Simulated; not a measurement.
# Br3Ge2NiLu3, r2SCAN: a self-consistent calculation at fixed positions

Program: an electronic-structure code (development build), plane waves with its own PAW datasets. The cell is a known structure type with other elements put in, at an estimated volume. It was generated, and needn't be a real material.

## Input

Lengths are in Å, energies in eV and positions fractional. Keys for the starting density, mixing and convergence are left out.

```yaml
crystal:
  lattice:
    - [7.429213, 0.0, 0.0]
    - [-3.714606, 6.433888, 0.0]
    - [0.0, 0.0, 4.507954]
  atoms:
    - { symbol: Br, position: [0.0, 0.40859, 0.5] }
    - { symbol: Br, position: [0.40859, 0.0, 0.5] }
    - { symbol: Br, position: [0.59141, 0.59141, 0.5] }
    - { symbol: Ge, position: [0.6667, 0.3333, 0.0] }
    - { symbol: Ge, position: [0.3333, 0.6667, 0.0] }
    - { symbol: Ni, position: [0.0, 0.0, 0.5] }
    - { symbol: Lu, position: [0.7666, 0.0, 0.0] }
    - { symbol: Lu, position: [0.2334, 0.2334, 0.0] }
    - { symbol: Lu, position: [0.0, 0.7666, 0.0] }
kpoints:
  mp_grid: { grid: [3, 3, 4], shift: [0.0, 0.0, 0.0] }
magnetization:
  spin_polarized: false
scf:
  occupations: { method: gaussian, width: 0.0968 }
  lower_state_search: "off"
hamiltonian:
  pseudopotentials: { kind: paw }
  xc: r2scan
basis:
  ecutwfc: 500
```

## Result

- Free energy: -67062.0057 eV per cell, -7451.3340 eV per atom (its zero depends on the PAW datasets)
- Energy extrapolated to zero smearing: -67061.9847 eV per cell
- Valence electrons: 142
- k-points at the start of the run: 12
- Spin: not polarised

Electrons near each atom are the smooth valence density's integral over a sphere (radii in Å: Br 1.40, Ge 1.40, Ni 1.38, Lu 1.40). The spheres may overlap, only waves up to 11 Å⁻¹ are summed, and the values aren't ionic charges.

| Atom | Electrons |
|---|---|
| Br 1 | 6.04 |
| Br 2 | 6.04 |
| Br 3 | 6.04 |
| Ge 4 | 12.75 |
| Ge 5 | 12.75 |
| Ni 6 | 17.61 |
| Lu 7 | 22.87 |
| Lu 8 | 22.88 |
| Lu 9 | 22.87 |

Long-wave Fourier components of the smooth valence density, as its integral over the cell times exp(-iG·r), in electrons:

| h k l | d, Å | Re | Im |
|---|---|---|---|
| 0 1 0 | 6.434 | 27.6 | 0.00 |
| 1 0 0 | 6.434 | 27.6 | 0.00 |
| 1 -1 0 | 6.434 | 27.5 | 0.00 |
| 0 0 1 | 4.508 | 55.3 | 0.00 |
| 1 1 0 | 3.715 | 17.0 | 26.2 |
| 1 -2 0 | 3.715 | 17.0 | 26.2 |
| 2 -1 0 | 3.715 | 17.0 | -26.2 |
| 0 1 1 | 3.692 | 0.03 | 0.00 |
| 0 1 -1 | 3.692 | 0.03 | 0.00 |
| 1 0 1 | 3.692 | 0.03 | 0.00 |
| 1 0 -1 | 3.692 | 0.03 | 0.00 |
| 0 2 0 | 3.217 | -6.73 | 0.00 |
| 2 0 0 | 3.217 | -6.73 | 0.00 |
| 2 -2 0 | 3.217 | -6.70 | 0.00 |

This state isn't known to be the ground state.
